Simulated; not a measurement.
# PrTi2B2, PBE with spin-orbit coupling: a self-consistent calculation at fixed positions

Program: an electronic-structure code (development build), plane waves with its own PAW datasets. The cell is a known structure type with other elements put in, at an estimated volume. It was generated, and needn't be a real material.

## Input

Lengths are in Å, energies in eV and positions fractional. Keys for the starting density, mixing and convergence are left out.

```yaml
crystal:
  lattice:
    - [0.0, 3.726673, 0.0]
    - [3.726673, 0.0, 0.0]
    - [1.863336, 1.863336, -5.152719]
  atoms:
    - { symbol: Pr, position: [0.0, 0.0, 0.0], spin: 2, spin_axis: [0.05957, -0.94475, 0.32232] }
    - { symbol: Ti, position: [0.75, 0.25, 0.5], spin: 1, spin_axis: [0.26659, 0.70356, -0.65874] }
    - { symbol: Ti, position: [0.25, 0.75, 0.5], spin: 1, spin_axis: [0.10717, -0.54328, -0.83269] }
    - { symbol: B, position: [0.375, 0.375, 0.25] }
    - { symbol: B, position: [0.625, 0.625, 0.75] }
kpoints:
  mp_grid: { grid: [5, 5, 4], shift: [0.5, 0.5, 0.5] }
magnetization:
  noncollinear: true
  spin_orbit: true
scf:
  occupations: { method: fermi_dirac }
hamiltonian:
  pseudopotentials: { kind: paw_fr }
  xc: pbe
basis:
  ecutwfc: 420
```

## Result

- Free energy: -12252.9620 eV per cell, -2450.5924 eV per atom (its zero depends on the PAW datasets)
- Energy extrapolated to zero smearing: -12252.8275 eV per cell
- Valence electrons: 43
- k-points at the start of the run: 100
- Spin: spinor wavefunctions
- Total spin moment of the cell: about (0.0, 0.0, 1.7) μB

Electrons near each atom are the smooth valence density's integral over a sphere (radii in Å: Pr 1.40, Ti 1.40, B 1.15). The spheres may overlap, only waves up to 11 Å⁻¹ are summed, and the values aren't ionic charges. The spin moments are the program's own, under a smooth weight round each atom that overlaps its neighbours', so an atom can show some of a neighbour's spin and they needn't add up to the total.

| Atom | Electrons | Spin moment (x, y, z), μB |
|---|---|---|
| Pr 1 | 10.50 | -0.01, 0.00, 1.53 |
| Ti 2 | 11.42 | 0.00, 0.00, -0.03 |
| Ti 3 | 11.42 | 0.00, 0.00, -0.03 |
| B 4 | 2.83 | 0.00, 0.00, -0.02 |
| B 5 | 2.83 | 0.00, 0.00, -0.02 |

Long-wave Fourier components of the smooth valence density, as its integral over the cell times exp(-iG·r), in electrons:

| h k l | d, Å | Re | Im |
|---|---|---|---|
| 0 0 1 | 5.153 | -10.4 | 0.00 |
| 0 1 0 | 3.505 | 4.33 | 0.00 |
| 1 0 0 | 3.505 | 4.34 | 0.00 |
| 0 1 1 | 3.505 | 4.33 | 0.00 |
| 1 0 1 | 3.505 | 4.34 | 0.00 |
| 1 -1 0 | 2.635 | -6.28 | 0.00 |
| 1 1 1 | 2.635 | -6.28 | 0.00 |
| 0 0 2 | 2.576 | 14.9 | 0.00 |
| 0 1 -1 | 2.526 | 5.74 | 0.00 |
| 1 0 -1 | 2.526 | 5.74 | 0.00 |
| 0 1 2 | 2.526 | 5.74 | 0.00 |
| 1 0 2 | 2.526 | 5.74 | 0.00 |
| 1 1 0 | 2.346 | 15.2 | 0.00 |
| 1 -1 1 | 2.346 | 15.2 | 0.00 |

This state isn't known to be the ground state. An open f shell has many self-consistent states, and a run often ends in a higher one.
